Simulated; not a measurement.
# Si2Os2Nd, PBE: a self-consistent calculation at fixed positions

Program: an electronic-structure code (development build), plane waves with its own PAW datasets. The cell matches entry 1538246 of the Crystallography Open Database, at 0.961 times its volume per atom.

## Input

Lengths are in Å, energies in eV and positions fractional. Keys for the starting density, mixing and convergence are left out.

```yaml
crystal:
  lattice:
    - [-2.05443844, 2.05443844, 4.87440008]
    - [2.05443844, -2.05443844, 4.87440008]
    - [2.05443844, 2.05443844, -4.87440008]
  atoms:
    - { symbol: Si, position: [0.375, 0.375, 0.0] }
    - { symbol: Si, position: [0.625, 0.625, 0.0] }
    - { symbol: Os, position: [0.75, 0.25, 0.5] }
    - { symbol: Os, position: [0.25, 0.75, 0.5] }
    - { symbol: Nd, position: [0.0, 0.0, 0.0] }
kpoints:
  mp_grid: { grid: [5, 5, 6], shift: [0.5, 0.5, 0.0] }
magnetization:
  spin_polarized: true
scf:
  occupations: { method: fermi_dirac }
hamiltonian:
  pseudopotentials: { kind: paw }
  xc: pbe
basis:
  ecutwfc: 420
```

## Result

- Free energy: -31374.9140 eV per cell, -6274.9828 eV per atom (its zero depends on the PAW datasets)
- Energy extrapolated to zero smearing: -31374.8108 eV per cell
- Valence electrons: 54
- k-points at the start of the run: 76 (the crystal's symmetry wasn't imposed)
- Spin: collinear
- Total spin moment of the cell: about 3.2 μB

Electrons near each atom are the smooth valence density's integral over a sphere (radii in Å: Si 1.40, Os 1.40, Nd 1.40). The spheres may overlap, only waves up to 11 Å⁻¹ are summed, and the values aren't ionic charges. The spin moments are the program's own, from other spheres that don't overlap.

| Atom | Electrons | Spin moment, μB |
|---|---|---|
| Si 1 | 4.19 | 0.00 |
| Si 2 | 4.19 | 0.00 |
| Os 3 | 15.19 | -0.07 |
| Os 4 | 15.19 | -0.07 |
| Nd 5 | 11.62 | 3.14 |

Long-wave Fourier components of the smooth valence density, as its integral over the cell times exp(-iG·r), in electrons:

| h k l | d, Å | Re | Im |
|---|---|---|---|
| 1 1 -1 | 4.874 | -15.5 | 0.00 |
| 0 1 0 | 3.786 | 5.87 | 0.00 |
| 0 1 -1 | 3.786 | 5.87 | 0.00 |
| 1 0 0 | 3.786 | 5.87 | 0.00 |
| 1 0 -1 | 3.786 | 5.87 | 0.00 |
| 0 0 1 | 2.905 | -9.33 | 0.00 |
| 1 -1 0 | 2.905 | -9.33 | 0.00 |
| 1 2 -2 | 2.549 | 6.08 | 0.00 |
| 1 2 -1 | 2.549 | 6.07 | 0.00 |
| 2 1 -2 | 2.549 | 6.08 | 0.00 |
| 2 1 -1 | 2.549 | 6.07 | 0.00 |
| 0 2 -1 | 2.496 | 19.5 | 0.00 |
| 1 1 0 | 2.496 | 19.5 | 0.00 |
| 1 1 -2 | 2.496 | 19.5 | 0.00 |

This state isn't known to be the ground state. An open f shell has many self-consistent states, and a run often ends in a higher one.
